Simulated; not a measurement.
# PtF, LDA: a self-consistent calculation at fixed positions

Program: an electronic-structure code (development build), plane waves with its own PAW datasets. The cell is a known structure type with other elements put in, then strained and with its atoms displaced. It was generated, and needn't be a real material.

## Input

Lengths are in Å, energies in eV and positions fractional. Keys for the starting density, mixing and convergence are left out.

```yaml
crystal:
  lattice:
    - [0.063073, 2.283646, 2.2909]
    - [2.272171, 0.036397, 2.317575]
    - [2.269374, 2.307524, 0.039195]
  atoms:
    - { symbol: Pt, position: [0.958418, 0.087158, 0.011268] }
    - { symbol: F, position: [0.367181, 0.541794, 0.523641] }
kpoints:
  mp_grid: { grid: [7, 7, 7], shift: [0.5, 0.0, 0.0] }
magnetization:
  spin_polarized: false
scf:
  occupations: { method: fermi_dirac }
  lower_state_search: "off"
hamiltonian:
  pseudopotentials: { kind: paw }
  xc: lda
basis:
  ecutwfc: 420
```

## Result

- Free energy: -13034.1755 eV per cell, -6517.0878 eV per atom (its zero depends on the PAW datasets)
- Energy extrapolated to zero smearing: -13034.1436 eV per cell
- Valence electrons: 25
- k-points at the start of the run: 172
- Spin: not polarised

Electrons near each atom are the smooth valence density's integral over a sphere (radii in Å: Pt 1.40, F 0.96). The spheres may overlap, only waves up to 11 Å⁻¹ are summed, and the values aren't ionic charges.

| Atom | Electrons |
|---|---|
| Pt 1 | 16.99 |
| F 2 | 6.75 |

Long-wave Fourier components of the smooth valence density, as its integral over the cell times exp(-iG·r), in electrons:

| h k l | d, Å | Re | Im |
|---|---|---|---|
| 1 1 1 | 2.671 | 4.50 | -5.38 |
| 0 1 0 | 2.614 | 3.33 | -3.64 |
| 0 0 1 | 2.610 | 4.56 | 0.06 |
| 1 0 0 | 2.573 | 5.67 | -1.19 |
| 1 1 0 | 2.284 | 11.4 | 0.10 |
| 1 0 1 | 2.277 | 11.2 | 4.26 |
| 0 1 1 | 2.238 | 10.2 | -6.21 |
| 1 2 1 | 1.622 | 5.55 | -2.83 |
| 1 1 2 | 1.618 | 6.62 | -0.91 |
| 2 1 1 | 1.616 | 5.04 | 2.42 |
| 0 1 -1 | 1.609 | 6.63 | -2.24 |
| 1 0 -1 | 1.576 | 5.30 | 3.66 |
| 1 -1 0 | 1.575 | 3.98 | 5.35 |
| 2 2 1 | 1.391 | 0.83 | -3.52 |

This state isn't known to be the ground state.
